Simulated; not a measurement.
# Ti2N2Br2, a composed functional: a self-consistent calculation at fixed positions

Program: an electronic-structure code (development build), plane waves with its own PAW datasets. The cell is strained, with displaced atoms. It was generated, and needn't be a real material.

## Input

Lengths are in Å, energies in eV and positions fractional. Keys for the starting density, mixing and convergence are left out.

```yaml
crystal:
  lattice:
    - [3.825718, 0.004404, -0.115907]
    - [0.003755, 3.369708, -0.02543]
    - [-0.245922, -0.063266, 8.313457]
  atoms:
    - { symbol: Ti, position: [0.995678, 0.486236, 0.099074], spin: 1.0 }
    - { symbol: Ti, position: [0.494534, 0.992502, 0.93885], spin: 1.0 }
    - { symbol: "N", position: [0.005018, 0.004071, 0.940639] }
    - { symbol: "N", position: [0.508411, 0.483699, 0.063168] }
    - { symbol: Br, position: [0.017819, 0.016215, 0.329373] }
    - { symbol: Br, position: [0.49503, 0.466671, 0.685563] }
kpoints:
  mp_grid: { grid: [3, 3, 1], shift: [0, 0, 0] }
magnetization:
  spin_polarized: true
scf:
  occupations: { method: fermi_dirac }
hamiltonian:
  pseudopotentials: { kind: paw }
  xc: { exchange: pbe, correlation: pbe, exx: { coeff: 0.312 } }
basis:
  ecutwfc: 420
```

## Result

The hybrid ran on the mesh above. Its free energy and density were then corrected to a 5×5×2 mesh, by adding the change that a PBE run showed between the two meshes.

- Free energy: -11345.3311 eV per cell, -1890.8885 eV per atom (its zero depends on the PAW datasets)
- Valence electrons: 48
- k-points at the start of the run: 5
- Spin: collinear, with every site's spin moment under 0.01 μB

Electrons near each atom are the smooth valence density's integral over a sphere (radii in Å: Ti 1.40, N 1.02, Br 1.40). The spheres may overlap, only waves up to 11 Å⁻¹ are summed, and the values aren't ionic charges.

| Atom | Electrons |
|---|---|
| Ti 1 | 11.56 |
| Ti 2 | 11.83 |
| N 3 | 5.04 |
| N 4 | 5.17 |
| Br 5 | 6.16 |
| Br 6 | 6.11 |

Long-wave Fourier components of the smooth valence density, as the integral over the cell of the density times exp(-iG·r), in electrons:

| h k l | d, Å | Re | Im |
|---|---|---|---|
| 0 0 1 | 8.302 | 22.5 | -2.04 |
| 0 0 2 | 4.151 | 9.60 | -1.92 |
| 1 0 0 | 3.821 | -0.04 | -0.52 |
| 1 0 -1 | 3.552 | -1.28 | 11.6 |
| 1 0 1 | 3.394 | -1.01 | -10.6 |
| 0 1 0 | 3.369 | 0.07 | -1.90 |
| 0 1 -1 | 3.139 | 0.93 | -4.41 |
| 0 1 1 | 3.106 | 0.33 | 3.95 |
| 1 0 -2 | 2.899 | -3.03 | 2.81 |
| 0 0 3 | 2.767 | 8.24 | -1.06 |
| 1 0 2 | 2.731 | -1.52 | -2.72 |
| 0 1 -2 | 2.635 | 4.00 | -17.9 |
| 0 1 2 | 2.597 | 1.87 | 17.9 |
| 1 1 0 | 2.529 | -2.52 | -1.19 |

This state isn't known to be the ground state. A hybrid can settle in a wrong state on a partly filled d or f shell, so these values are doubtful.
